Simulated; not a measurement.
# Sb2Ag2Mg2, PBE: a self-consistent calculation at fixed positions

Program: an electronic-structure code (development build), plane waves with its own PAW datasets. The cell is strained, with displaced atoms. It was generated, and needn't be a real material.

## Input

Lengths are in Å, energies in eV and positions fractional. Keys for the starting density, mixing and convergence are left out.

```yaml
crystal:
  lattice:
    - [4.462289, 0.003521, -0.122402]
    - [0.003521, 4.442148, -0.094745]
    - [-0.190796, -0.147686, 6.904368]
  atoms:
    - { symbol: Sb, position: [0.26545, 0.324162, 0.743936] }
    - { symbol: Sb, position: [0.711553, 0.765612, 0.270985] }
    - { symbol: Ag, position: [0.74195, 0.237391, 0.014134] }
    - { symbol: Ag, position: [0.226245, 0.7441, 0.99029] }
    - { symbol: Mg, position: [0.213836, 0.237931, 0.340273] }
    - { symbol: Mg, position: [0.729515, 0.730954, 0.666044] }
kpoints:
  mp_grid: { grid: [4, 4, 3], shift: [0.0, 0.5, 0.0] }
magnetization:
  spin_polarized: false
scf:
  occupations: { method: fermi_dirac }
  lower_state_search: "off"
hamiltonian:
  pseudopotentials: { kind: paw }
  xc: pbe
basis:
  ecutwfc: 420
```

## Result

- Free energy: -31998.3071 eV per cell, -5333.0512 eV per atom (its zero depends on the PAW datasets)
- Energy extrapolated to zero smearing: -31998.2899 eV per cell
- Valence electrons: 88
- k-points at the start of the run: 24
- Spin: not polarised

Electrons near each atom are the smooth valence density's integral over a sphere (radii in Å: Sb 1.40, Ag 1.40, Mg 1.40). The spheres may overlap, only waves up to 11 Å⁻¹ are summed, and the values aren't ionic charges.

| Atom | Electrons |
|---|---|
| Sb 1 | 13.29 |
| Sb 2 | 13.21 |
| Ag 3 | 18.08 |
| Ag 4 | 18.16 |
| Mg 5 | 8.78 |
| Mg 6 | 8.84 |

Long-wave Fourier components of the smooth valence density, as the integral over the cell of the density times exp(-iG·r), in electrons:

| h k l | d, Å | Re | Im |
|---|---|---|---|
| 0 0 1 | 6.892 | 23.0 | -0.17 |
| 1 0 0 | 4.457 | -1.55 | 0.02 |
| 0 1 0 | 4.439 | -3.75 | 1.18 |
| 1 0 -1 | 3.840 | -8.62 | 0.01 |
| 0 1 -1 | 3.807 | -3.73 | 6.56 |
| 0 1 1 | 3.662 | 5.07 | -7.75 |
| 1 0 1 | 3.652 | 10.9 | -1.30 |
| 0 0 2 | 3.446 | 1.06 | 1.34 |
| 1 -1 0 | 3.146 | 5.60 | 6.47 |
| 1 1 0 | 3.145 | -4.97 | 3.78 |
| 1 1 -1 | 2.939 | 39.0 | 5.27 |
| 1 -1 -1 | 2.871 | -33.5 | -2.64 |
| 1 -1 1 | 2.852 | -32.0 | -1.54 |
| 1 0 -2 | 2.802 | -8.96 | -2.06 |

This state isn't known to be the ground state.
